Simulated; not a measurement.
# Th2Ag4, a composed functional: a self-consistent calculation at fixed positions

Program: an electronic-structure code (development build), plane waves with its own PAW datasets. The cell is strained, with displaced atoms. It was generated, and needn't be a real material.

## Input

Lengths are in Å, energies in eV and positions fractional. Keys for the starting density, mixing and convergence are left out.

```yaml
crystal:
  lattice:
    - [2.446018, 4.211799, -0.013932]
    - [-2.425599, 4.20001, -0.015602]
    - [0.002316, -0.023647, 6.701443]
  atoms:
    - { symbol: Th, position: [0.001644, 0.041325, 0.985189] }
    - { symbol: Th, position: [0.089866, 0.950514, 0.496437] }
    - { symbol: Ag, position: [0.374348, 0.328094, 0.196268] }
    - { symbol: Ag, position: [0.351658, 0.350829, 0.757079] }
    - { symbol: Ag, position: [0.645628, 0.671072, 0.250097] }
    - { symbol: Ag, position: [0.673541, 0.666337, 0.702648] }
kpoints:
  mp_grid: { grid: [4, 4, 3], shift: [0.5, 0.5, 0.5] }
magnetization:
  spin_polarized: false
scf:
  occupations: { method: fermi_dirac }
  lower_state_search: "off"
hamiltonian:
  pseudopotentials: { kind: paw }
  xc:
    exchange: { pbe: { weight: 1.0, kappa: 1.063, mu: 0.2236 } }
    correlation: pbe
basis:
  ecutwfc: 420
```

## Result

- Free energy: -56892.7613 eV per cell, -9482.1269 eV per atom (its zero depends on the PAW datasets)
- Energy extrapolated to zero smearing: -56892.7117 eV per cell
- Valence electrons: 100
- k-points at the start of the run: 24
- Spin: not polarised

Electrons near each atom are the smooth valence density's integral over a sphere (radii in Å: Th 1.40, Ag 1.40). The spheres may overlap, only waves up to 11 Å⁻¹ are summed, and the values aren't ionic charges.

| Atom | Electrons |
|---|---|
| Th 1 | 8.55 |
| Th 2 | 8.58 |
| Ag 3 | 18.20 |
| Ag 4 | 18.20 |
| Ag 5 | 18.21 |
| Ag 6 | 18.21 |

Long-wave Fourier components of the smooth valence density, as the integral over the cell of the density times exp(-iG·r), in electrons:

| h k l | d, Å | Re | Im |
|---|---|---|---|
| 0 0 1 | 6.701 | 1.39 | 0.87 |
| 1 0 0 | 4.224 | -24.3 | -1.03 |
| 0 1 0 | 4.207 | -18.7 | 1.18 |
| 1 1 0 | 4.206 | -10.9 | -1.02 |
| 1 0 -1 | 3.578 | -2.01 | -8.56 |
| 1 1 -1 | 3.574 | 2.76 | 9.85 |
| 0 1 -1 | 3.570 | -0.95 | -9.35 |
| 1 0 1 | 3.569 | 0.07 | -1.08 |
| 0 1 1 | 3.556 | 0.08 | -12.8 |
| 1 1 1 | 3.551 | -1.52 | 7.15 |
| 0 0 2 | 3.351 | -40.0 | -13.9 |
| 1 1 -2 | 2.630 | 20.1 | -8.10 |
| 1 0 -2 | 2.629 | 27.7 | -11.3 |
| 0 1 -2 | 2.626 | 25.9 | -7.54 |

This state isn't known to be the ground state.
